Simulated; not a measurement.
# SbSe4Na3, r2SCAN: a self-consistent calculation at fixed positions

Program: an electronic-structure code (development build), plane waves with its own PAW datasets. The cell matches entry 7222865 of the Crystallography Open Database, at 0.973 times its volume per atom.

## Input

Lengths are in Å, energies in eV and positions fractional. Keys for the starting density, mixing and convergence are left out.

```yaml
crystal:
  lattice:
    - [-3.715744, 3.715744, 3.715744]
    - [3.715744, -3.715744, 3.715744]
    - [3.715744, 3.715744, -3.715744]
  atoms:
    - { symbol: Sb, position: [0.0, 0.0, 0.0] }
    - { symbol: Se, position: [0.3804, 0.3804, 0.3804] }
    - { symbol: Se, position: [0.6196, 0.0, 0.0] }
    - { symbol: Se, position: [0.0, 0.0, 0.6196] }
    - { symbol: Se, position: [0.0, 0.6196, 0.0] }
    - { symbol: Na, position: [0.0, 0.5, 0.5] }
    - { symbol: Na, position: [0.5, 0.0, 0.5] }
    - { symbol: Na, position: [0.5, 0.5, 0.0] }
kpoints:
  mp_grid: { grid: [4, 4, 4], shift: [0.0, 0.0, 0.0] }
magnetization:
  spin_polarized: false
scf:
  occupations: { method: fermi_dirac }
  lower_state_search: "off"
hamiltonian:
  pseudopotentials: { kind: paw }
  xc: r2scan
basis:
  ecutwfc: 500
```

## Result

- Free energy: -32884.4896 eV per cell, -4110.5612 eV per atom (its zero depends on the PAW datasets)
- Energy extrapolated to zero smearing: -32884.4896 eV per cell
- Valence electrons: 106
- k-points at the start of the run: 8
- Spin: not polarised

Electrons near each atom are the smooth valence density's integral over a sphere (radii in Å: Sb 1.40, Se 1.40, Na 1.40). The spheres may overlap, only waves up to 11 Å⁻¹ are summed, and the values aren't ionic charges.

| Atom | Electrons |
|---|---|
| Sb 1 | 13.27 |
| Se 2 | 15.08 |
| Se 3 | 15.08 |
| Se 4 | 15.08 |
| Se 5 | 15.08 |
| Na 6 | 8.20 |
| Na 7 | 8.20 |
| Na 8 | 8.20 |

Long-wave Fourier components of the smooth valence density, as its integral over the cell times exp(-iG·r), in electrons:

| h k l | d, Å | Re | Im |
|---|---|---|---|
| 0 0 1 | 5.255 | 11.8 | 0.00 |
| 0 1 0 | 5.255 | 11.8 | 0.00 |
| 0 1 -1 | 5.255 | 11.8 | 0.00 |
| 1 0 0 | 5.255 | 11.8 | 0.00 |
| 1 0 -1 | 5.255 | 11.8 | 0.00 |
| 1 -1 0 | 5.255 | 11.8 | 0.00 |
| 1 1 -1 | 3.716 | -4.33 | 0.00 |
| 1 -1 1 | 3.716 | -4.33 | 0.00 |
| 1 -1 -1 | 3.716 | -4.33 | 0.00 |
| 0 1 1 | 3.034 | -2.18 | 26.2 |
| 0 1 -2 | 3.034 | -2.18 | 26.2 |
| 0 2 -1 | 3.034 | -2.18 | -26.2 |
| 1 0 1 | 3.034 | -2.18 | 26.2 |
| 1 0 -2 | 3.034 | -2.18 | 26.2 |

This state isn't known to be the ground state.
